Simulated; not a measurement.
# Rh8Sn4, BLYP: a self-consistent calculation at fixed positions

Program: an electronic-structure code (development build), plane waves with its own PAW datasets. The cell matches entry 1522864 of the Crystallography Open Database, at 1.008 times its volume per atom.

## Input

Lengths are in Å, energies in eV and positions fractional. Keys for the starting density, mixing and convergence are left out.

```yaml
crystal:
  lattice:
    - [5.53447948, 0.0, 0.0]
    - [0.0, 4.23207208, 0.0]
    - [0.0, 0.0, 8.23053298]
  atoms:
    - { symbol: Rh, position: [0.04, 0.25, 0.21] }
    - { symbol: Rh, position: [0.46, 0.75, 0.71] }
    - { symbol: Rh, position: [0.54, 0.25, 0.29] }
    - { symbol: Rh, position: [0.96, 0.75, 0.79] }
    - { symbol: Rh, position: [0.17, 0.25, 0.57] }
    - { symbol: Rh, position: [0.33, 0.75, 0.07] }
    - { symbol: Rh, position: [0.67, 0.25, 0.93] }
    - { symbol: Rh, position: [0.83, 0.75, 0.43] }
    - { symbol: Sn, position: [0.71, 0.25, 0.61] }
    - { symbol: Sn, position: [0.79, 0.75, 0.11] }
    - { symbol: Sn, position: [0.21, 0.25, 0.89] }
    - { symbol: Sn, position: [0.29, 0.75, 0.39] }
kpoints:
  mp_grid: { grid: [3, 4, 3], shift: [0.0, 0.5, 0.0] }
magnetization:
  spin_polarized: false
scf:
  occupations: { method: fermi_dirac }
  lower_state_search: "off"
hamiltonian:
  pseudopotentials: { kind: paw }
  xc: blyp
basis:
  ecutwfc: 420
```

## Result

- Free energy: -75501.3442 eV per cell, -6291.7787 eV per atom (its zero depends on the PAW datasets)
- Energy extrapolated to zero smearing: -75501.1795 eV per cell
- Valence electrons: 192
- k-points at the start of the run: 8
- Spin: not polarised

Electrons near each atom are the smooth valence density's integral over a sphere (radii in Å: Rh 1.40, Sn 1.40). The spheres may overlap, only waves up to 11 Å⁻¹ are summed, and the values aren't ionic charges.

| Atom | Electrons |
|---|---|
| Rh 1 | 16.30 |
| Rh 2 | 16.30 |
| Rh 3 | 16.30 |
| Rh 4 | 16.30 |
| Rh 5 | 16.39 |
| Rh 6 | 16.39 |
| Rh 7 | 16.39 |
| Rh 8 | 16.39 |
| Sn 9 | 12.60 |
| Sn 10 | 12.60 |
| Sn 11 | 12.60 |
| Sn 12 | 12.60 |

Long-wave Fourier components of the smooth valence density, as its integral over the cell times exp(-iG·r), in electrons:

| h k l | d, Å | Re | Im |
|---|---|---|---|
| 1 0 1 | 4.593 | -2.58 | 0.00 |
| 1 0 -1 | 4.593 | -2.58 | 0.00 |
| 0 0 2 | 4.115 | -4.91 | 0.00 |
| 0 1 1 | 3.764 | -2.71 | 0.00 |
| 0 1 -1 | 3.764 | 2.71 | 0.00 |
| 1 0 2 | 3.302 | -3.34 | 0.00 |
| 1 0 -2 | 3.302 | 3.34 | 0.00 |
| 1 1 1 | 3.112 | 7.24 | 0.00 |
| 1 1 -1 | 3.112 | 7.24 | 0.00 |
| 1 -1 1 | 3.112 | -7.24 | 0.00 |
| 1 -1 -1 | 3.112 | -7.24 | 0.00 |
| 2 0 0 | 2.767 | -12.9 | 0.00 |
| 2 0 1 | 2.623 | 4.90 | 0.00 |
| 2 0 -1 | 2.623 | -4.90 | 0.00 |

This state isn't known to be the ground state.
